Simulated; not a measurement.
# ReO5MgSr2, r2SCAN: a self-consistent calculation at fixed positions

Program: an electronic-structure code (development build), plane waves with its own PAW datasets. The cell is a crystal's, with a point defect. It was generated, and needn't be a real material.

## Input

Lengths are in Å, energies in eV and positions fractional. Keys for the starting density, mixing and convergence are left out.

```yaml
crystal:
  lattice:
    - [-0.005375, 5.424732, 0.012261]
    - [5.466399, -0.005375, -0.07913]
    - [2.786785, 2.700959, -3.932832]
  atoms:
    - { symbol: Re, position: [0.052731, 0.99456, 0.985765], spin: 2.0 }
    - { symbol: O, position: [0.230753, 0.25078, 0.988974] }
    - { symbol: O, position: [0.737278, 0.725016, 0.017256] }
    - { symbol: O, position: [0.775182, 0.254043, 0.999994] }
    - { symbol: Mg, position: [0.518303, 0.531664, 0.98111] }
    - { symbol: O, position: [0.27528, 0.232467, 0.472396] }
    - { symbol: O, position: [0.786944, 0.809468, 0.413852] }
    - { symbol: Sr, position: [0.7305, 0.211666, 0.543731] }
    - { symbol: Sr, position: [0.302877, 0.821775, 0.441167] }
kpoints:
  mp_grid: { grid: [4, 4, 5], shift: [0.5, 0.5, 0.0] }
magnetization:
  spin_polarized: true
scf:
  occupations: { method: methfessel_paxton, width: 0.0402 }
hamiltonian:
  pseudopotentials: { kind: paw }
  xc: r2scan
basis:
  ecutwfc: 500
```

## Result

- Free energy: -22765.5687 eV per cell, -2529.5076 eV per atom (its zero depends on the PAW datasets)
- Energy extrapolated to zero smearing: -22765.5687 eV per cell
- Valence electrons: 75
- k-points at the start of the run: 40
- Spin: collinear
- Total spin moment of the cell: about 3.0 μB

Electrons near each atom are the smooth valence density's integral over a sphere (radii in Å: Re 1.40, O 0.95, Mg 1.40, Sr 1.40). The spheres may overlap, only waves up to 11 Å⁻¹ are summed, and the values aren't ionic charges. The spin moments are the program's own, from other spheres that don't overlap.

| Atom | Electrons | Spin moment, μB |
|---|---|---|
| Re 1 | 15.06 | 0.60 |
| O 2 | 5.95 | 0.13 |
| O 3 | 5.80 | 0.09 |
| O 4 | 5.73 | 0.19 |
| Mg 5 | 10.27 | 0.01 |
| O 6 | 5.79 | 0.09 |
| O 7 | 5.96 | 0.13 |
| Sr 8 | 8.09 | 0.04 |
| Sr 9 | 8.17 | 0.02 |

Long-wave Fourier components of the smooth valence density, as its integral over the cell times exp(-iG·r), in electrons:

| h k l | d, Å | Re | Im |
|---|---|---|---|
| 0 1 1 | 4.537 | 1.76 | -3.35 |
| 1 0 0 | 4.462 | 0.62 | 3.02 |
| 1 0 1 | 4.444 | 4.66 | 3.39 |
| 0 1 0 | 4.415 | 8.87 | -4.22 |
| 0 0 1 | 3.898 | 12.5 | -2.49 |
| 1 -1 0 | 3.853 | 20.2 | -2.80 |
| 1 1 1 | 3.846 | 11.2 | -4.02 |
| 1 -1 -1 | 2.773 | 18.1 | 0.52 |
| 1 1 2 | 2.762 | 10.3 | -7.65 |
| 0 2 1 | 2.732 | 16.7 | -2.01 |
| 1 1 0 | 2.715 | 8.21 | -5.36 |
| 2 0 1 | 2.712 | 16.7 | -6.57 |
| 1 -1 1 | 2.709 | 17.5 | -2.03 |
| 0 1 2 | 2.374 | -2.46 | -3.08 |

This state isn't known to be the ground state.
